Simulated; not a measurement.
# F8Sc2Li2, a composed functional +U: a self-consistent calculation at fixed positions

Program: an electronic-structure code (development build), plane waves with its own PAW datasets. The cell matches entry 1535796 of the Crystallography Open Database, at 1.031 times its volume per atom.

## Input

Lengths are in Å, energies in eV and positions fractional. Keys for the starting density, mixing and convergence are left out.

```yaml
crystal:
  lattice:
    - [0.0, 5.031199, 0.0]
    - [5.031199, 0.0, 0.0]
    - [2.515599, 2.515599, -5.088677]
  atoms:
    - { symbol: F, position: [0.119, 0.3324, 0.914] }
    - { symbol: F, position: [0.8324, 0.967, 0.414] }
    - { symbol: F, position: [0.467, 0.7536, 0.914] }
    - { symbol: F, position: [0.2536, 0.619, 0.414] }
    - { symbol: F, position: [0.881, 0.6676, 0.086] }
    - { symbol: F, position: [0.1676, 0.033, 0.586] }
    - { symbol: F, position: [0.533, 0.2464, 0.086] }
    - { symbol: F, position: [0.7464, 0.381, 0.586] }
    - { symbol: Sc, position: [0.875, 0.625, 0.75] }
    - { symbol: Sc, position: [0.125, 0.375, 0.25] }
    - { symbol: Li, position: [0.375, 0.125, 0.75] }
    - { symbol: Li, position: [0.625, 0.875, 0.25] }
kpoints:
  mp_grid: { grid: [4, 4, 4], shift: [0.0, 0.0, 0.0] }
magnetization:
  spin_polarized: false
scf:
  occupations: { method: cold, width: 0.1593 }
  lower_state_search: "off"
hamiltonian:
  pseudopotentials: { kind: paw }
  xc: { exchange: r2scan, correlation: pbe }
  hubbard:
    projectors: all-electron-ortho-atomic
    sites: [{ species: Sc, l: d, u_eff: 7.02 }]
basis:
  ecutwfc: 500
```

## Result

- Free energy: -11186.9395 eV per cell, -932.2450 eV per atom (its zero depends on the PAW datasets)
- Energy extrapolated to zero smearing: -11186.9395 eV per cell
- Valence electrons: 84
- k-points at the start of the run: 14
- Spin: not polarised

Electrons near each atom are the smooth valence density's integral over a sphere (radii in Å: F 0.96, Sc 1.40, Li 1.40). The spheres may overlap, only waves up to 11 Å⁻¹ are summed, and the values aren't ionic charges.

| Atom | Electrons |
|---|---|
| F 1 | 6.83 |
| F 2 | 6.83 |
| F 3 | 6.83 |
| F 4 | 6.83 |
| F 5 | 6.83 |
| F 6 | 6.83 |
| F 7 | 6.83 |
| F 8 | 6.83 |
| Sc 9 | 9.47 |
| Sc 10 | 9.47 |
| Li 11 | 3.79 |
| Li 12 | 3.79 |

Eigenvalues of the Hubbard occupation matrices (for one spin):

- Sc 9 3d: 0.04 0.07 0.10 0.10 0.11
- Sc 10 3d: 0.04 0.07 0.10 0.10 0.11

Long-wave Fourier components of the smooth valence density, as its integral over the cell times exp(-iG·r), in electrons:

| h k l | d, Å | Re | Im |
|---|---|---|---|
| 0 1 1 | 4.510 | -10.9 | 0.00 |
| 1 0 1 | 4.510 | -10.9 | 0.00 |
| 0 1 0 | 4.510 | -10.9 | 0.00 |
| 1 0 0 | 4.510 | 10.9 | 0.00 |
| 1 1 2 | 2.916 | 13.0 | 0.00 |
| 1 -1 1 | 2.916 | 13.0 | 0.00 |
| 1 1 0 | 2.916 | -13.0 | 0.00 |
| 1 -1 -1 | 2.916 | -13.0 | 0.00 |
| 1 0 2 | 2.813 | 5.22 | 0.00 |
| 0 1 2 | 2.813 | -5.22 | 0.00 |
| 0 1 -1 | 2.813 | -5.22 | 0.00 |
| 1 0 -1 | 2.813 | -5.22 | 0.00 |
| 0 0 2 | 2.544 | 4.96 | 0.00 |
| 0 2 1 | 2.516 | -15.2 | 0.00 |

This state isn't known to be the ground state.
